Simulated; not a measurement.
# Te4N2C8, PBE: a self-consistent calculation at fixed positions

Program: an electronic-structure code (development build), plane waves with its own PAW datasets. The cell is a slab in vacuum. It was generated, and needn't be a real material.

## Input

Lengths are in Å, energies in eV and positions fractional. Keys for the starting density, mixing and convergence are left out.

```yaml
crystal:
  lattice:
    - [6.499236, 0.0, 0.0]
    - [-1.858368, -6.164507, 0.0]
    - [0.0, 0.0, 15.011898]
  atoms:
    - { symbol: Te, position: [0.620674, 0.209659, 0.436016] }
    - { symbol: Te, position: [0.801131, 0.409923, 0.223303] }
    - { symbol: Te, position: [0.383635, 0.803039, 0.224821] }
    - { symbol: Te, position: [0.183858, 0.638121, 0.430712] }
    - { symbol: "N", position: [0.758464, 0.760557, 0.102792] }
    - { symbol: "N", position: [0.260356, 0.263225, 0.083487] }
    - { symbol: C, position: [0.831361, 0.834054, 0.03593] }
    - { symbol: C, position: [0.142061, 0.16622, 0.160544] }
    - { symbol: C, position: [0.899525, 0.941506, 0.409374] }
    - { symbol: C, position: [0.089041, 0.096929, 0.243827] }
    - { symbol: C, position: [0.814133, 0.081472, 0.375764] }
    - { symbol: C, position: [0.921029, 0.180646, 0.287511] }
    - { symbol: C, position: [0.150736, 0.919953, 0.283677] }
    - { symbol: C, position: [0.088851, 0.867725, 0.374555] }
kpoints:
  mp_grid: { grid: [3, 3, 1], shift: [0.5, 0.5, 0.0] }
magnetization:
  spin_polarized: false
scf:
  occupations: { method: gaussian, width: 0.2057 }
  lower_state_search: "off"
hamiltonian:
  pseudopotentials: { kind: paw }
  xc: pbe
basis:
  ecutwfc: 420
```

## Result

- Free energy: -30677.8520 eV per cell, -2191.2751 eV per atom (its zero depends on the PAW datasets)
- Energy extrapolated to zero smearing: -30677.7425 eV per cell
- Valence electrons: 106
- k-points at the start of the run: 5
- Spin: not polarised

Electrons near each atom are the smooth valence density's integral over a sphere (radii in Å: Te 1.40, N 1.02, C 1.06). The spheres may overlap, only waves up to 11 Å⁻¹ are summed, and the values aren't ionic charges.

| Atom | Electrons |
|---|---|
| Te 1 | 14.21 |
| Te 2 | 13.95 |
| Te 3 | 13.98 |
| Te 4 | 14.16 |
| N 5 | 5.30 |
| N 6 | 4.58 |
| C 7 | 4.47 |
| C 8 | 4.27 |
| C 9 | 4.28 |
| C 10 | 4.75 |
| C 11 | 4.66 |
| C 12 | 4.10 |
| C 13 | 4.38 |
| C 14 | 4.34 |

Long-wave Fourier components of the smooth valence density, as its integral over the cell times exp(-iG·r), in electrons:

| h k l | d, Å | Re | Im |
|---|---|---|---|
| 0 0 1 | 15.012 | -19.5 | -71.9 |
| 0 0 2 | 7.506 | -11.1 | 12.3 |
| 1 0 0 | 6.223 | 8.69 | 1.73 |
| 0 1 0 | 6.165 | 6.94 | 1.66 |
| 1 0 1 | 5.748 | -0.21 | -5.04 |
| 1 0 -1 | 5.748 | -0.57 | 9.13 |
| 0 1 1 | 5.702 | 0.09 | -1.87 |
| 0 1 -1 | 5.702 | -2.50 | 8.31 |
| 1 -1 0 | 5.192 | -22.6 | -3.34 |
| 0 0 3 | 5.004 | -13.1 | -12.0 |
| 1 -1 1 | 4.907 | 25.2 | 18.8 |
| 1 -1 -1 | 4.907 | 28.8 | -14.4 |
| 1 0 2 | 4.790 | -2.51 | 6.14 |
| 1 0 -2 | 4.790 | -3.83 | -3.02 |

This state isn't known to be the ground state.
